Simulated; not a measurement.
# Cr6Sn5Si2, r2SCAN: a self-consistent calculation at fixed positions

Program: an electronic-structure code (development build), plane waves with its own PAW datasets. The cell is a known structure type with other elements put in, at an estimated volume. It was generated, and needn't be a real material.

## Input

Lengths are in Å, energies in eV and positions fractional. Keys for the starting density, mixing and convergence are left out.

```yaml
crystal:
  lattice:
    - [6.621309, 0.0, 0.0]
    - [-3.310655, 5.734224, 0.0]
    - [0.0, 0.0, 5.618723]
  atoms:
    - { symbol: Cr, position: [0.2551, 0.0, 0.2545] }
    - { symbol: Cr, position: [0.7449, 0.7449, 0.7455] }
    - { symbol: Cr, position: [0.0, 0.2551, 0.2545] }
    - { symbol: Cr, position: [0.2551, 0.0, 0.7455] }
    - { symbol: Cr, position: [0.7449, 0.7449, 0.2545] }
    - { symbol: Cr, position: [0.0, 0.2551, 0.7455] }
    - { symbol: Sn, position: [0.3333, 0.6667, 0.5] }
    - { symbol: Sn, position: [0.6667, 0.3333, 0.5] }
    - { symbol: Sn, position: [0.0, 0.5968, 0.0] }
    - { symbol: Sn, position: [0.5968, 0.0, 0.0] }
    - { symbol: Sn, position: [0.4032, 0.4032, 0.0] }
    - { symbol: Si, position: [0.0, 0.0, 0.0] }
    - { symbol: Si, position: [0.0, 0.0, 0.5] }
kpoints:
  mp_grid: { grid: [3, 3, 3], shift: [0.0, 0.0, 0.5] }
magnetization:
  spin_polarized: false
scf:
  occupations: { method: fermi_dirac, width: 0.0723 }
  lower_state_search: "off"
hamiltonian:
  pseudopotentials: { kind: paw }
  xc: r2scan
basis:
  ecutwfc: 500
```

## Result

- Free energy: -51759.6389 eV per cell, -3981.5107 eV per atom (its zero depends on the PAW datasets)
- Energy extrapolated to zero smearing: -51759.4975 eV per cell
- Valence electrons: 162
- k-points at the start of the run: 8
- Spin: not polarised

Electrons near each atom are the smooth valence density's integral over a sphere (radii in Å: Cr 1.40, Sn 1.40, Si 1.40). The spheres may overlap, only waves up to 11 Å⁻¹ are summed, and the values aren't ionic charges.

| Atom | Electrons |
|---|---|
| Cr 1 | 13.83 |
| Cr 2 | 13.82 |
| Cr 3 | 13.83 |
| Cr 4 | 13.83 |
| Cr 5 | 13.82 |
| Cr 6 | 13.83 |
| Sn 7 | 12.28 |
| Sn 8 | 12.28 |
| Sn 9 | 12.48 |
| Sn 10 | 12.48 |
| Sn 11 | 12.48 |
| Si 12 | 4.94 |
| Si 13 | 4.85 |

Long-wave Fourier components of the smooth valence density, as its integral over the cell times exp(-iG·r), in electrons:

| h k l | d, Å | Re | Im |
|---|---|---|---|
| 0 1 0 | 5.734 | 9.74 | 0.00 |
| 1 0 0 | 5.734 | 9.74 | 0.00 |
| 1 -1 0 | 5.734 | 9.72 | 0.00 |
| 0 0 1 | 5.619 | 9.49 | 0.00 |
| 0 1 1 | 4.013 | 3.00 | 0.00 |
| 0 1 -1 | 4.013 | 3.00 | 0.00 |
| 1 0 1 | 4.013 | 3.00 | 0.00 |
| 1 0 -1 | 4.013 | 3.00 | 0.00 |
| 1 -1 1 | 4.013 | 3.01 | 0.00 |
| 1 -1 -1 | 4.013 | 3.01 | 0.00 |
| 1 1 0 | 3.311 | -12.1 | -22.9 |
| 1 -2 0 | 3.311 | -12.1 | -22.9 |
| 2 -1 0 | 3.311 | -12.1 | 22.9 |
| 0 2 0 | 2.867 | -10.7 | 0.00 |

This state isn't known to be the ground state.
